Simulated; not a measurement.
# Zr4Ga4Ni8, a composed functional: a self-consistent calculation at fixed positions

Program: an electronic-structure code (development build), plane waves with its own PAW datasets. The cell is a slab in vacuum. It was generated, and needn't be a real material.

## Input

Lengths are in Å, energies in eV and positions fractional. Keys for the starting density, mixing and convergence are left out.

```yaml
crystal:
  lattice:
    - [4.319272, 0.0, 0.0]
    - [2.166539, 3.746667, 0.0]
    - [0.0, 0.0, 30.67432294]
  atoms:
    - { symbol: Zr, position: [0.648137, 0.62283, 0.30743925] }
    - { symbol: Zr, position: [0.966315, 0.971178, 0.41867049] }
    - { symbol: Zr, position: [0.305124, 0.285516, 0.54627078] }
    - { symbol: Zr, position: [0.621627, 0.628296, 0.65717698] }
    - { symbol: Ga, position: [0.265297, 0.292753, 0.36574724] }
    - { symbol: Ga, position: [0.657544, 0.624268, 0.48391308] }
    - { symbol: Ga, position: [0.977153, 0.915552, 0.60320399] }
    - { symbol: Ga, position: [0.319863, 0.27688, 0.72289527] }
    - { symbol: Ni, position: [0.333936, 0.315963, 0.27710473] }
    - { symbol: Ni, position: [0.641873, 0.58591, 0.39738889] }
    - { symbol: Ni, position: [0.023249, 0.943702, 0.51021532] }
    - { symbol: Ni, position: [0.297172, 0.314469, 0.6324783] }
    - { symbol: Ni, position: [0.011346, 0.892964, 0.34222107] }
    - { symbol: Ni, position: [0.29074, 0.272069, 0.44972902] }
    - { symbol: Ni, position: [0.608618, 0.619955, 0.56771002] }
    - { symbol: Ni, position: [0.92578, 0.961201, 0.69344239] }
kpoints:
  mp_grid: { grid: [5, 5, 1], shift: [0.5, 0.0, 0.0] }
magnetization:
  spin_polarized: false
scf:
  occupations: { method: cold, width: 0.0106 }
  lower_state_search: "off"
hamiltonian:
  pseudopotentials: { kind: paw }
  xc: { exchange: { rpw86: 0.17, slater: 0.83 }, correlation: pbe }
efield:
  axis: 3
  dipole_correction: true
basis:
  ecutwfc: 420
```

## Result

- Free energy: -77161.1280 eV per cell, -4822.5705 eV per atom (its zero depends on the PAW datasets)
- Energy extrapolated to zero smearing: -77161.1276 eV per cell
- Valence electrons: 244
- k-points at the start of the run: 13
- Spin: not polarised

Electrons near each atom are the smooth valence density's integral over a sphere (radii in Å: Zr 1.40, Ga 1.40, Ni 1.38). The spheres may overlap, only waves up to 11 Å⁻¹ are summed, and the values aren't ionic charges.

| Atom | Electrons |
|---|---|
| Zr 1 | 10.01 |
| Zr 2 | 10.35 |
| Zr 3 | 10.16 |
| Zr 4 | 10.09 |
| Ga 5 | 12.33 |
| Ga 6 | 12.17 |
| Ga 7 | 12.19 |
| Ga 8 | 11.77 |
| Ni 9 | 17.39 |
| Ni 10 | 17.84 |
| Ni 11 | 17.66 |
| Ni 12 | 17.82 |
| Ni 13 | 17.89 |
| Ni 14 | 17.69 |
| Ni 15 | 17.82 |
| Ni 16 | 17.53 |

Long-wave Fourier components of the smooth valence density, as the integral over the cell of the density times exp(-iG·r), in electrons:

| h k l | d, Å | Re | Im |
|---|---|---|---|
| 0 0 1 | 30.674 | -163 | -4.42 |
| 0 0 2 | 15.337 | 14.6 | 4.08 |
| 0 0 3 | 10.225 | 51.1 | -1.66 |
| 0 0 4 | 7.669 | -15.8 | 1.08 |
| 0 0 5 | 6.135 | -21.0 | -0.08 |
| 0 0 6 | 5.112 | 6.30 | -3.78 |
| 0 0 7 | 4.382 | 14.4 | 5.26 |
| 0 0 8 | 3.834 | -0.01 | 0.81 |
| 0 1 0 | 3.747 | -4.91 | -8.97 |
| 1 1 0 | 3.745 | -3.65 | 17.1 |
| 1 0 0 | 3.739 | 0.77 | -20.7 |
| 0 1 1 | 3.719 | 3.52 | 9.66 |
| 0 1 -1 | 3.719 | 4.13 | -16.3 |
| 1 1 1 | 3.717 | -9.38 | 6.96 |

This state isn't known to be the ground state. Spin polarisation was switched off, and a magnetic state may lie much lower.
